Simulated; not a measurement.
# Cu8Nd4, r2SCAN +U: a self-consistent calculation at fixed positions

Program: an electronic-structure code (development build), plane waves with its own PAW datasets. The cell matches entry 1527433 of the Crystallography Open Database, at 1.003 times its volume per atom.

## Input

Lengths are in Å, energies in eV and positions fractional. Keys for the starting density, mixing and convergence are left out.

```yaml
crystal:
  lattice:
    - [-2.19401671, 3.51929428, 3.71285897]
    - [4.38803342, -7.03858856, 7.42571794]
    - [2.19401671, 3.51929428, -3.71285897]
  atoms:
    - { symbol: Cu, position: [0.2165, 0.08295, 0.0506], spin: 1.0 }
    - { symbol: Cu, position: [0.2165, 0.58295, 0.0506], spin: 1.0 }
    - { symbol: Cu, position: [0.6153, 0.08295, 0.4494], spin: 1.0 }
    - { symbol: Cu, position: [0.6153, 0.58295, 0.4494], spin: 1.0 }
    - { symbol: Cu, position: [0.7835, 0.41705, 0.9494], spin: 1.0 }
    - { symbol: Cu, position: [0.7835, 0.91705, 0.9494], spin: 1.0 }
    - { symbol: Cu, position: [0.3847, 0.41705, 0.5506], spin: 1.0 }
    - { symbol: Cu, position: [0.3847, 0.91705, 0.5506], spin: 1.0 }
    - { symbol: Nd, position: [0.7883, 0.26915, 0.25], spin: 3.0 }
    - { symbol: Nd, position: [0.7883, 0.76915, 0.25], spin: 3.0 }
    - { symbol: Nd, position: [0.2117, 0.23085, 0.75], spin: 3.0 }
    - { symbol: Nd, position: [0.2117, 0.73085, 0.75], spin: 3.0 }
kpoints:
  mp_grid: { grid: [4, 3, 5], shift: [0.5, 0.0, 0.0] }
magnetization:
  spin_polarized: true
scf:
  occupations: { method: fermi_dirac }
hamiltonian:
  pseudopotentials: { kind: paw }
  xc: r2scan
  hubbard:
    projectors: all-electron-ortho-atomic
    sites:
      - { species: Cu, l: d, u_eff: 5.77 }
      - { species: Nd, l: f, u_eff: 4.04 }
basis:
  ecutwfc: 500
```

## Result

- Free energy: -82427.0672 eV per cell, -6868.9223 eV per atom (its zero depends on the PAW datasets)
- Energy extrapolated to zero smearing: -82426.9327 eV per cell
- Valence electrons: 208
- k-points at the start of the run: 30 (the crystal's symmetry wasn't imposed)
- Spin: collinear

Electrons near each atom are the smooth valence density's integral over a sphere (radii in Å: Cu 1.40, Nd 1.40). The spheres may overlap, only waves up to 11 Å⁻¹ are summed, and the values aren't ionic charges. The spin moments are the program's own, from other spheres that don't overlap.

| Atom | Electrons | Spin moment, μB |
|---|---|---|
| Cu 1 | 18.65 | 0.01 |
| Cu 2 | 18.65 | 0.01 |
| Cu 3 | 18.65 | 0.01 |
| Cu 4 | 18.65 | 0.01 |
| Cu 5 | 18.65 | 0.01 |
| Cu 6 | 18.65 | 0.01 |
| Cu 7 | 18.65 | 0.01 |
| Cu 8 | 18.65 | 0.01 |
| Nd 9 | 11.52 | 3.16 |
| Nd 10 | 11.52 | 3.16 |
| Nd 11 | 11.52 | 3.16 |
| Nd 12 | 11.52 | 3.16 |

Long-wave Fourier components of the smooth valence density, as its integral over the cell times exp(-iG·r), in electrons:

| h k l | d, Å | Re | Im |
|---|---|---|---|
| 0 2 -1 | 5.108 | 27.4 | 0.00 |
| 1 0 0 | 5.108 | -27.4 | 0.00 |
| 0 2 0 | 3.778 | 32.4 | 0.00 |
| 1 0 -1 | 3.778 | 32.4 | 0.00 |
| 1 2 -1 | 3.713 | -33.7 | 0.00 |
| 1 -2 1 | 3.519 | 69.8 | 0.00 |
| 0 4 -1 | 2.629 | 39.7 | 0.00 |
| 1 2 0 | 2.629 | -39.7 | 0.00 |
| 1 2 -2 | 2.629 | 39.7 | 0.00 |
| 2 0 -1 | 2.629 | -39.7 | 0.00 |
| 0 2 -2 | 2.575 | 64.2 | 0.00 |
| 1 0 1 | 2.575 | 64.2 | 0.00 |
| 1 -4 1 | 2.575 | 64.2 | 0.00 |
| 2 -2 0 | 2.575 | 64.2 | 0.00 |

This state isn't known to be the ground state. An open f shell has many self-consistent states, and a run often ends in a higher one.
